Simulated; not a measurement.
# Na4I4, r2SCAN: a self-consistent calculation at fixed positions

Program: an electronic-structure code (development build), plane waves with its own PAW datasets. The cell is strained, with displaced atoms. It was generated, and needn't be a real material.

## Input

Lengths are in Å, energies in eV and positions fractional. Keys for the starting density, mixing and convergence are left out.

```yaml
crystal:
  lattice:
    - [7.190114, -0.079246, 0.088855]
    - [-0.079364, 6.958303, 0.142225]
    - [0.090566, 0.144339, 7.06924]
  atoms:
    - { symbol: Na, position: [0.261474, 0.254913, 0.250243] }
    - { symbol: Na, position: [0.739918, 0.736796, 0.251396] }
    - { symbol: Na, position: [0.220783, 0.749757, 0.747831] }
    - { symbol: Na, position: [0.751716, 0.246129, 0.737252] }
    - { symbol: I, position: [0.511582, 0.5204, 0.000212] }
    - { symbol: I, position: [0.523168, 0.003286, 0.524802] }
    - { symbol: I, position: [0.999743, 0.502239, 0.486382] }
    - { symbol: I, position: [0.997964, 0.000567, 0.006998] }
kpoints:
  mp_grid: { grid: [3, 3, 3], shift: [0.5, 0.0, 0.5] }
magnetization:
  spin_polarized: false
scf:
  occupations: { method: fermi_dirac }
  lower_state_search: "off"
hamiltonian:
  pseudopotentials: { kind: paw }
  xc: r2scan
basis:
  ecutwfc: 500
```

## Result

- Free energy: -36077.6045 eV per cell, -4509.7006 eV per atom (its zero depends on the PAW datasets)
- Energy extrapolated to zero smearing: -36077.6045 eV per cell
- Valence electrons: 104
- k-points at the start of the run: 14
- Spin: not polarised

Electrons near each atom are the smooth valence density's integral over a sphere (radii in Å: Na 1.40, I 1.40). The spheres may overlap, only waves up to 11 Å⁻¹ are summed, and the values aren't ionic charges.

| Atom | Electrons |
|---|---|
| Na 1 | 8.18 |
| Na 2 | 8.24 |
| Na 3 | 8.19 |
| Na 4 | 8.24 |
| I 5 | 15.15 |
| I 6 | 15.16 |
| I 7 | 15.16 |
| I 8 | 15.15 |

Long-wave Fourier components of the smooth valence density, as its integral over the cell times exp(-iG·r), in electrons:

| h k l | d, Å | Re | Im |
|---|---|---|---|
| 1 0 0 | 7.187 | 0.67 | 3.76 |
| 0 0 1 | 7.063 | -0.60 | 0.35 |
| 0 1 0 | 6.953 | -0.60 | 1.79 |
| 1 0 1 | 5.104 | -0.66 | -2.84 |
| 0 1 1 | 5.060 | 0.24 | 6.15 |
| 1 -1 0 | 5.056 | 0.21 | 0.94 |
| 1 0 -1 | 4.974 | 0.13 | -0.01 |
| 1 1 0 | 4.940 | -0.09 | 1.03 |
| 0 1 -1 | 4.856 | 0.18 | -1.53 |
| 1 1 1 | 4.141 | 47.7 | 23.0 |
| 1 -1 -1 | 4.134 | 50.9 | 30.2 |
| 1 -1 1 | 4.088 | 51.4 | -31.1 |
| 1 1 -1 | 3.962 | 50.6 | -31.9 |
| 2 0 0 | 3.594 | 18.3 | -6.94 |

This state isn't known to be the ground state.
